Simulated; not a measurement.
# FeSc3C4, LDA with spin-orbit coupling: a self-consistent calculation at fixed positions

Program: an electronic-structure code (development build), plane waves with its own PAW datasets. The cell matches entry 4109720 of the Crystallography Open Database, at 1.026 times its volume per atom.

## Input

Lengths are in Å, energies in eV and positions fractional. Keys for the starting density, mixing and convergence are left out.

```yaml
crystal:
  lattice:
    - [-1.69878809, 2.20954901, 6.09943035]
    - [1.69878809, -2.20954901, 6.09943035]
    - [1.69878809, 2.20954901, -6.09943035]
  atoms:
    - { symbol: Fe, position: [0.0, 0.5, 0.5], spin: 4, spin_axis: [0.25332, 0.32949, -0.90954] }
    - { symbol: Sc, position: [0.5, 0.0, 0.5] }
    - { symbol: Sc, position: [0.81111, 0.81111, 0.0] }
    - { symbol: Sc, position: [0.18889, 0.18889, 0.0] }
    - { symbol: C, position: [0.4598, 0.6252, 0.8346] }
    - { symbol: C, position: [0.7906, 0.6252, 0.1654] }
    - { symbol: C, position: [0.5402, 0.3748, 0.1654] }
    - { symbol: C, position: [0.2094, 0.3748, 0.8346] }
kpoints:
  mp_grid: { grid: [4, 6, 7], shift: [0.5, 0.5, 0.0] }
magnetization:
  noncollinear: true
  spin_orbit: true
scf:
  occupations: { method: fermi_dirac }
hamiltonian:
  pseudopotentials: { kind: paw_fr }
  xc: lda
basis:
  ecutwfc: 420
```

## Result

- Free energy: -11663.4893 eV per cell, -1457.9362 eV per atom (its zero depends on the PAW datasets)
- Energy extrapolated to zero smearing: -11663.4309 eV per cell
- Valence electrons: 65
- k-points at the start of the run: 84
- Spin: spinor wavefunctions
- Total spin moment of the cell: about (0.1, 0.1, -0.5) μB

Electrons near each atom are the smooth valence density's integral over a sphere (radii in Å: Fe 1.40, Sc 1.40, C 1.06). The spheres may overlap, only waves up to 11 Å⁻¹ are summed, and the values aren't ionic charges. The spin moments are the program's own, under a smooth weight round each atom that overlaps its neighbours', so an atom can show some of a neighbour's spin and they needn't add up to the total.

| Atom | Electrons | Spin moment (x, y, z), μB |
|---|---|---|
| Fe 1 | 16.14 | 0.09, 0.07, -0.54 |
| Sc 2 | 9.97 | 0.00, 0.00, 0.01 |
| Sc 3 | 9.85 | 0.00, 0.00, 0.01 |
| Sc 4 | 9.85 | 0.00, 0.00, 0.01 |
| C 5 | 4.05 | 0.00, 0.00, -0.01 |
| C 6 | 4.05 | 0.00, 0.00, -0.01 |
| C 7 | 4.05 | 0.00, 0.00, -0.01 |
| C 8 | 4.05 | 0.00, 0.00, -0.01 |

Long-wave Fourier components of the smooth valence density, as its integral over the cell times exp(-iG·r), in electrons:

| h k l | d, Å | Re | Im |
|---|---|---|---|
| 1 1 -1 | 6.099 | 10.5 | 0.00 |
| 0 1 -1 | 4.155 | 7.05 | 0.00 |
| 1 0 0 | 4.155 | 7.05 | 0.00 |
| 0 1 0 | 3.273 | -7.30 | 0.00 |
| 1 0 -1 | 3.273 | -7.30 | 0.00 |
| 2 2 -2 | 3.050 | 8.97 | 0.00 |
| 1 2 -2 | 2.992 | -3.20 | 0.00 |
| 2 1 -1 | 2.992 | -3.20 | 0.00 |
| 0 0 1 | 2.693 | -0.71 | 0.00 |
| 1 -1 0 | 2.693 | -0.71 | 0.00 |
| 1 2 -1 | 2.607 | -9.27 | 0.00 |
| 2 1 -2 | 2.607 | -9.27 | 0.00 |
| 0 2 -1 | 2.464 | -22.9 | 0.00 |
| 1 1 0 | 2.464 | -22.9 | 0.00 |

This state isn't known to be the ground state.
